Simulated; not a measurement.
# O4Sm4Te2, a composed functional: a self-consistent calculation at fixed positions

Program: an electronic-structure code (development build), plane waves with its own PAW datasets. The cell is strained, with displaced atoms. It was generated, and needn't be a real material.

## Input

Lengths are in Å, energies in eV and positions fractional. Keys for the starting density, mixing and convergence are left out.

```yaml
crystal:
  lattice:
    - [-0.024757, 8.014618, 0.000306]
    - [3.972758, -0.012379, 0.073374]
    - [1.864073, 1.997223, -6.160782]
  atoms:
    - { symbol: O, position: [0.143948, 0.768807, 0.484196] }
    - { symbol: O, position: [0.619109, 0.691297, 0.50129] }
    - { symbol: O, position: [0.36367, 0.20197, 0.505557] }
    - { symbol: O, position: [0.873171, 0.223204, 0.500295] }
    - { symbol: Sm, position: [0.168452, 0.335586, 0.326108] }
    - { symbol: Sm, position: [0.680268, 0.28559, 0.32324] }
    - { symbol: Sm, position: [0.316006, 0.611922, 0.664155] }
    - { symbol: Sm, position: [0.827648, 0.647547, 0.71687] }
    - { symbol: Te, position: [0.030422, 0.008103, 0.017831] }
    - { symbol: Te, position: [0.522874, 0.953903, 0.002733] }
kpoints:
  mp_grid: { grid: [3, 5, 3], shift: [0.0, 0.0, 0.0] }
magnetization:
  spin_polarized: false
scf:
  occupations: { method: fermi_dirac }
  lower_state_search: "off"
hamiltonian:
  pseudopotentials: { kind: paw }
  xc: { exchange: { b88: 0.23, rpw86: 0.77 }, correlation: pbesol }
basis:
  ecutwfc: 420
```

## Result

- Free energy: -49603.7643 eV per cell, -4960.3764 eV per atom (its zero depends on the PAW datasets)
- Energy extrapolated to zero smearing: -49602.7109 eV per cell
- Valence electrons: 120
- k-points at the start of the run: 23
- Spin: not polarised

Electrons near each atom are the smooth valence density's integral over a sphere (radii in Å: O 0.95, Sm 1.40, Te 1.40). The spheres may overlap, only waves up to 11 Å⁻¹ are summed, and the values aren't ionic charges.

| Atom | Electrons |
|---|---|
| O 1 | 5.78 |
| O 2 | 5.69 |
| O 3 | 5.75 |
| O 4 | 5.71 |
| Sm 5 | 13.89 |
| Sm 6 | 13.81 |
| Sm 7 | 13.97 |
| Sm 8 | 13.67 |
| Te 9 | 14.25 |
| Te 10 | 14.22 |

Long-wave Fourier components of the smooth valence density, as its integral over the cell times exp(-iG·r), in electrons:

| h k l | d, Å | Re | Im |
|---|---|---|---|
| 1 0 0 | 7.626 | 1.30 | -1.50 |
| 0 0 1 | 6.194 | -16.7 | -1.41 |
| 1 0 1 | 5.751 | 0.07 | 2.89 |
| 1 0 -1 | 4.215 | 2.04 | 4.39 |
| 0 1 0 | 3.823 | 1.26 | -1.52 |
| 2 0 0 | 3.813 | -5.52 | -8.02 |
| 2 0 1 | 3.812 | 1.78 | -7.92 |
| 0 1 1 | 3.741 | -0.68 | -1.41 |
| 1 -1 0 | 3.547 | 0.06 | 4.62 |
| 1 1 1 | 3.497 | -4.64 | -7.57 |
| 1 1 0 | 3.301 | 0.62 | -1.80 |
| 1 0 2 | 3.238 | -7.25 | -3.80 |
| 1 -1 -1 | 3.236 | -0.54 | -3.26 |
| 0 0 2 | 3.097 | 14.6 | 0.95 |

This state isn't known to be the ground state.
